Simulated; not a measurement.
# Sr8Zn4N8, r2SCAN: a self-consistent calculation at fixed positions

Program: an electronic-structure code (development build), plane waves with its own PAW datasets. The cell is strained, with displaced atoms. It was generated, and needn't be a real material.

## Input

Lengths are in Å, energies in eV and positions fractional. Keys for the starting density, mixing and convergence are left out.

```yaml
crystal:
  lattice:
    - [2.103779, 1.884967, 6.230463]
    - [7.809007, 0.161856, 0.132462]
    - [4.06636, 7.890296, -0.062386]
  atoms:
    - { symbol: Sr, position: [0.711995, 0.199948, 0.310905] }
    - { symbol: Sr, position: [0.650384, 0.657641, 0.364769] }
    - { symbol: Sr, position: [0.70135, 0.382657, 0.839378] }
    - { symbol: Sr, position: [0.698563, 0.93711, 0.805958] }
    - { symbol: Sr, position: [0.304071, 0.076992, 0.166656] }
    - { symbol: Sr, position: [0.311314, 0.622189, 0.157012] }
    - { symbol: Sr, position: [0.286123, 0.354031, 0.676246] }
    - { symbol: Sr, position: [0.315556, 0.824209, 0.677569] }
    - { symbol: Zn, position: [0.029086, 0.946689, 0.011705] }
    - { symbol: Zn, position: [0.010252, 0.484936, 0.036105] }
    - { symbol: Zn, position: [0.993809, 0.216609, 0.504167] }
    - { symbol: Zn, position: [0.011191, 0.724314, 0.507939] }
    - { symbol: "N", position: [0.329037, 0.458689, 0.910507] }
    - { symbol: "N", position: [0.306381, 0.965451, 0.920804] }
    - { symbol: "N", position: [0.287993, 0.212717, 0.43351] }
    - { symbol: "N", position: [0.290215, 0.706019, 0.415955] }
    - { symbol: "N", position: [0.740262, 0.284093, 0.558967] }
    - { symbol: "N", position: [0.692078, 0.782366, 0.596026] }
    - { symbol: "N", position: [0.694228, 0.038763, 0.095587] }
    - { symbol: "N", position: [0.702782, 0.546048, 0.07945] }
kpoints:
  mp_grid: { grid: [3, 3, 3], shift: [0.0, 0.0, 0.0] }
magnetization:
  spin_polarized: false
scf:
  occupations: { method: fermi_dirac }
  lower_state_search: "off"
hamiltonian:
  pseudopotentials: { kind: paw }
  xc: r2scan
basis:
  ecutwfc: 500
```

## Result

- Free energy: -44831.8113 eV per cell, -2241.5906 eV per atom (its zero depends on the PAW datasets)
- Energy extrapolated to zero smearing: -44831.8042 eV per cell
- Valence electrons: 168
- k-points at the start of the run: 14
- Spin: not polarised

Electrons near each atom are the smooth valence density's integral over a sphere (radii in Å: Sr 1.40, Zn 1.40, N 1.02). The spheres may overlap, only waves up to 11 Å⁻¹ are summed, and the values aren't ionic charges.

| Atom | Electrons |
|---|---|
| Sr 1 | 8.12 |
| Sr 2 | 8.19 |
| Sr 3 | 8.15 |
| Sr 4 | 8.12 |
| Sr 5 | 8.12 |
| Sr 6 | 8.18 |
| Sr 7 | 8.08 |
| Sr 8 | 8.17 |
| Zn 9 | 11.81 |
| Zn 10 | 11.58 |
| Zn 11 | 12.70 |
| Zn 12 | 11.96 |
| N 13 | 4.73 |
| N 14 | 4.87 |
| N 15 | 4.70 |
| N 16 | 4.94 |
| N 17 | 5.05 |
| N 18 | 4.70 |
| N 19 | 4.65 |
| N 20 | 4.72 |

Long-wave Fourier components of the smooth valence density, as the integral over the cell of the density times exp(-iG·r), in electrons:

| h k l | d, Å | Re | Im |
|---|---|---|---|
| 0 0 1 | 7.519 | -0.79 | -0.90 |
| 0 1 0 | 6.755 | -0.56 | 2.05 |
| 0 1 1 | 6.487 | 1.41 | 2.77 |
| 1 0 0 | 6.224 | 9.20 | -3.19 |
| 1 1 1 | 5.826 | -4.49 | 0.70 |
| 1 0 1 | 5.588 | -2.15 | -5.11 |
| 1 1 0 | 5.058 | 7.78 | -3.05 |
| 1 0 -1 | 4.265 | -1.56 | -1.52 |
| 1 1 2 | 4.256 | 1.92 | 4.55 |
| 0 1 -1 | 4.247 | 1.66 | -0.56 |
| 1 -1 0 | 4.212 | -5.77 | 0.99 |
| 0 1 2 | 4.049 | 1.05 | 2.57 |
| 1 -1 -1 | 3.788 | 0.08 | -9.82 |
| 1 2 1 | 3.760 | 30.5 | 10.1 |

This state isn't known to be the ground state.
